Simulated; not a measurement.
# PdLi2O2, HSE06: a self-consistent calculation at fixed positions

Program: an electronic-structure code (development build), plane waves with its own PAW datasets. The cell is strained, with displaced atoms. It was generated, and needn't be a real material.

## Input

Lengths are in Å, energies in eV and positions fractional. Keys for the starting density, mixing and convergence are left out.

```yaml
crystal:
  lattice:
    - [-0.036879, 2.963951, -0.030467]
    - [3.666723, -0.046362, -0.045469]
    - [1.871783, 1.506691, -4.502284]
  atoms:
    - { symbol: Pd, position: [0.00997, 0.009803, 0.979494] }
    - { symbol: Li, position: [0.242094, 0.235607, 0.477533] }
    - { symbol: Li, position: [0.762001, 0.725874, 0.537612] }
    - { symbol: O, position: [0.619169, 0.145257, 0.725925] }
    - { symbol: O, position: [0.356571, 0.842682, 0.284041] }
kpoints:
  mp_grid: { grid: [4, 3, 3], shift: [0, 0, 0] }
magnetization:
  spin_polarized: false
scf:
  occupations: { method: fermi_dirac }
hamiltonian:
  pseudopotentials: { kind: paw }
  xc: hse06
basis:
  ecutwfc: 420
```

## Result

The hybrid ran on the mesh above. Its free energy and density were then corrected to a 6×5×4 mesh, by adding the change that a PBE run showed between the two meshes.

- Free energy: -8520.2024 eV per cell, -1704.0405 eV per atom (its zero depends on the PAW datasets)
- Valence electrons: 36
- k-points at the start of the run: 19
- Spin: not polarised

Electrons near each atom are the smooth valence density's integral over a sphere (radii in Å: Pd 1.40, Li 1.40, O 0.95). The spheres may overlap, only waves up to 11 Å⁻¹ are summed, and the values aren't ionic charges.

| Atom | Electrons |
|---|---|
| Pd 1 | 18.20 |
| Li 2 | 4.24 |
| Li 3 | 4.17 |
| O 4 | 5.93 |
| O 5 | 5.80 |

Long-wave Fourier components of the smooth valence density, as the integral over the cell of the density times exp(-iG·r), in electrons:

| h k l | d, Å | Re | Im |
|---|---|---|---|
| 0 0 1 | 4.463 | 7.93 | 2.11 |
| 0 1 1 | 3.421 | 18.7 | 0.84 |
| 0 1 0 | 3.360 | 17.9 | -0.56 |
| 1 0 1 | 2.830 | 5.01 | 0.57 |
| 1 0 0 | 2.794 | 5.42 | -1.14 |
| 0 1 2 | 2.339 | 3.78 | 1.97 |
| 1 -1 0 | 2.333 | 5.07 | -0.74 |
| 0 1 -1 | 2.281 | 2.81 | -2.02 |
| 1 1 1 | 2.276 | 4.89 | -0.36 |
| 0 0 2 | 2.231 | 4.95 | 2.37 |
| 1 0 2 | 2.122 | 15.4 | 1.56 |
| 1 0 -1 | 2.077 | 13.7 | -0.92 |
| 1 -1 1 | 2.068 | 6.84 | 1.55 |
| 1 -1 -1 | 2.067 | 5.16 | -0.70 |

This state isn't known to be the ground state.
